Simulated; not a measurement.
# CrCaF6, a composed functional: a self-consistent calculation at fixed positions

Program: an electronic-structure code (development build), plane waves with its own PAW datasets. The cell is disordered. It was generated, and needn't be a real material.

## Input

Lengths are in Å, energies in eV and positions fractional. Keys for the starting density, mixing and convergence are left out.

```yaml
crystal:
  lattice:
    - [4.670901, -0.415658, 1.268496]
    - [1.111325, 5.597471, 0.141233]
    - [0.444606, 0.281019, 4.92065]
  atoms:
    - { symbol: Cr, position: [0.795361, 0.007396, 0.673954] }
    - { symbol: Ca, position: [0.371306, 0.343474, 0.251369] }
    - { symbol: F, position: [0.04689, 0.353059, 0.858843] }
    - { symbol: F, position: [0.583918, 0.525687, 0.659636] }
    - { symbol: F, position: [0.322482, 0.822879, 0.409741] }
    - { symbol: F, position: [0.970951, 0.032479, 0.11359] }
    - { symbol: F, position: [0.865164, 0.681725, 0.318215] }
    - { symbol: F, position: [0.178678, 0.682457, 0.820027] }
kpoints:
  mp_grid: { grid: [4, 3, 4], shift: [0.0, 0.5, 0.0] }
magnetization:
  spin_polarized: false
scf:
  occupations: { method: methfessel_paxton, width: 0.0814 }
  lower_state_search: "off"
hamiltonian:
  pseudopotentials: { kind: paw }
  xc: { exchange: rpw86, correlation: lda }
basis:
  ecutwfc: 420
```

## Result

- Free energy: -10221.6996 eV per cell, -1277.7125 eV per atom (its zero depends on the PAW datasets)
- Energy extrapolated to zero smearing: -10221.7010 eV per cell
- Valence electrons: 66
- k-points at the start of the run: 26
- Spin: not polarised

Electrons near each atom are the smooth valence density's integral over a sphere (radii in Å: Cr 1.40, Ca 1.40, F 0.96). The spheres may overlap, only waves up to 11 Å⁻¹ are summed, and the values aren't ionic charges.

| Atom | Electrons |
|---|---|
| Cr 1 | 12.32 |
| Ca 2 | 8.10 |
| F 3 | 6.56 |
| F 4 | 6.53 |
| F 5 | 6.57 |
| F 6 | 6.55 |
| F 7 | 6.50 |
| F 8 | 6.48 |

Long-wave Fourier components of the smooth valence density, as its integral over the cell times exp(-iG·r), in electrons:

| h k l | d, Å | Re | Im |
|---|---|---|---|
| 0 1 0 | 5.662 | 0.98 | 5.41 |
| 0 0 1 | 4.642 | -5.13 | 5.39 |
| 1 0 0 | 4.551 | 9.35 | 1.36 |
| 1 0 1 | 3.982 | 3.30 | -2.56 |
| 0 1 1 | 3.709 | -1.42 | -9.11 |
| 1 1 0 | 3.698 | 9.56 | 9.95 |
| 0 1 -1 | 3.481 | -1.94 | -7.96 |
| 1 1 1 | 3.471 | -3.24 | 7.49 |
| 1 -1 0 | 3.414 | 7.83 | 8.69 |
| 1 -1 1 | 3.079 | -14.3 | -4.27 |
| 0 2 0 | 2.831 | 5.11 | 1.76 |
| 1 0 -1 | 2.814 | 16.5 | -7.92 |
| 1 1 -1 | 2.531 | 0.36 | -5.55 |
| 1 -1 -1 | 2.509 | 12.9 | 10.2 |

This state isn't known to be the ground state.
